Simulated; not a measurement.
# Al2Ni2, a composed functional: a self-consistent calculation at fixed positions

Program: an electronic-structure code (development build), plane waves with its own PAW datasets. The cell is a known structure type with other elements put in, at an estimated volume. It was generated, and needn't be a real material.

## Input

Lengths are in Å, energies in eV and positions fractional. Keys for the starting density, mixing and convergence are left out.

```yaml
crystal:
  lattice:
    - [3.305968, 0.0, 0.0]
    - [-1.652984, 2.863053, 0.0]
    - [0.0, 0.0, 4.608319]
  atoms:
    - { symbol: Al, position: [0.3333, 0.6667, 0.25] }
    - { symbol: Al, position: [0.6666, 0.3333, 0.75] }
    - { symbol: Ni, position: [0.0, 0.0, 0.0] }
    - { symbol: Ni, position: [0.0, 0.0, 0.5] }
kpoints:
  mp_grid: { grid: [6, 6, 4], shift: [0.0, 0.0, 0.0] }
magnetization:
  spin_polarized: false
scf:
  occupations: { method: fermi_dirac, width: 0.1409 }
  lower_state_search: "off"
hamiltonian:
  pseudopotentials: { kind: paw }
  xc:
    exchange: { pbe: { weight: 1.0, kappa: 0.712, mu: 0.2562 } }
    correlation: { pbe: { weight: 1.0, beta: 0.0388 } }
basis:
  ecutwfc: 420
```

## Result

- Free energy: -12808.4779 eV per cell, -3202.1195 eV per atom (its zero depends on the PAW datasets)
- Energy extrapolated to zero smearing: -12808.4326 eV per cell
- Valence electrons: 42
- k-points at the start of the run: 39
- Spin: not polarised

Electrons near each atom are the smooth valence density's integral over a sphere (radii in Å: Al 1.40, Ni 1.38). The spheres may overlap, only waves up to 11 Å⁻¹ are summed, and the values aren't ionic charges.

| Atom | Electrons |
|---|---|
| Al 1 | 3.13 |
| Al 2 | 3.13 |
| Ni 3 | 18.61 |
| Ni 4 | 18.61 |

Long-wave Fourier components of the smooth valence density, as its integral over the cell times exp(-iG·r), in electrons:

| h k l | d, Å | Re | Im |
|---|---|---|---|
| 0 1 0 | 2.863 | 26.3 | 0.00 |
| 1 0 0 | 2.863 | 26.3 | 0.00 |
| 1 -1 0 | 2.863 | 26.3 | 0.00 |
| 0 1 1 | 2.432 | 0.21 | 0.00 |
| 0 1 -1 | 2.432 | -0.21 | 0.00 |
| 1 0 1 | 2.432 | -0.21 | 0.00 |
| 1 0 -1 | 2.432 | 0.21 | 0.00 |
| 1 -1 1 | 2.432 | 0.21 | 0.00 |
| 1 -1 -1 | 2.432 | -0.21 | 0.00 |
| 0 0 2 | 2.304 | 23.2 | 0.00 |
| 0 1 2 | 1.795 | 18.8 | 0.00 |
| 0 1 -2 | 1.795 | 18.8 | 0.00 |
| 1 0 2 | 1.795 | 18.8 | 0.00 |
| 1 0 -2 | 1.795 | 18.8 | 0.00 |

This state isn't known to be the ground state.
